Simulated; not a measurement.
# CuN, PBE with spin-orbit coupling: a self-consistent calculation at fixed positions

Program: an electronic-structure code (development build), plane waves with its own PAW datasets. The cell is a known structure type with other elements put in, at an estimated volume. It was generated, and needn't be a real material.

## Input

Lengths are in Å, energies in eV and positions fractional. Keys for the starting density, mixing and convergence are left out.

```yaml
crystal:
  lattice:
    - [0.0, 2.132059, 2.132059]
    - [2.132059, 0.0, 2.132059]
    - [2.132059, 2.132059, 0.0]
  atoms:
    - { symbol: Cu, position: [0.0, 0.0, 0.0], spin: 1, spin_axis: [0.70711, 0.70711, 0.0] }
    - { symbol: "N", position: [0.5, 0.5, 0.5] }
kpoints:
  mp_grid: { grid: [7, 7, 7], shift: [0.0, 0.0, 0.0] }
magnetization:
  noncollinear: true
  spin_orbit: true
scf:
  occupations: { method: fermi_dirac, width: 0.0636 }
hamiltonian:
  pseudopotentials: { kind: paw_fr }
  xc: pbe
basis:
  ecutwfc: 420
```

## Result

- Free energy: -7007.4387 eV per cell, -3503.7194 eV per atom (its zero depends on the PAW datasets)
- Energy extrapolated to zero smearing: -7007.4309 eV per cell
- Valence electrons: 24
- k-points at the start of the run: 64
- Spin: spinor wavefunctions, with every site's spin moment under 0.01 μB

Electrons near each atom are the smooth valence density's integral over a sphere (radii in Å: Cu 1.40, N 1.02). The spheres may overlap, only waves up to 11 Å⁻¹ are summed, and the values aren't ionic charges.

| Atom | Electrons |
|---|---|
| Cu 1 | 18.70 |
| N 2 | 4.67 |

Long-wave Fourier components of the smooth valence density, as its integral over the cell times exp(-iG·r), in electrons:

| h k l | d, Å | Re | Im |
|---|---|---|---|
| 0 0 1 | 2.462 | 10.3 | 0.00 |
| 0 1 0 | 2.462 | 10.3 | 0.00 |
| 1 0 0 | 2.462 | 10.3 | 0.00 |
| 1 1 1 | 2.462 | 10.3 | 0.00 |
| 0 1 1 | 2.132 | 14.1 | 0.00 |
| 1 0 1 | 2.132 | 14.1 | 0.00 |
| 1 1 0 | 2.132 | 14.1 | 0.00 |
| 0 1 -1 | 1.508 | 9.66 | 0.00 |
| 1 0 -1 | 1.508 | 9.66 | 0.00 |
| 1 1 2 | 1.508 | 9.66 | 0.00 |
| 1 2 1 | 1.508 | 9.66 | 0.00 |
| 1 -1 0 | 1.508 | 9.66 | 0.00 |
| 2 1 1 | 1.508 | 9.66 | 0.00 |
| 1 1 -1 | 1.286 | 6.39 | 0.00 |

This state isn't known to be the ground state.
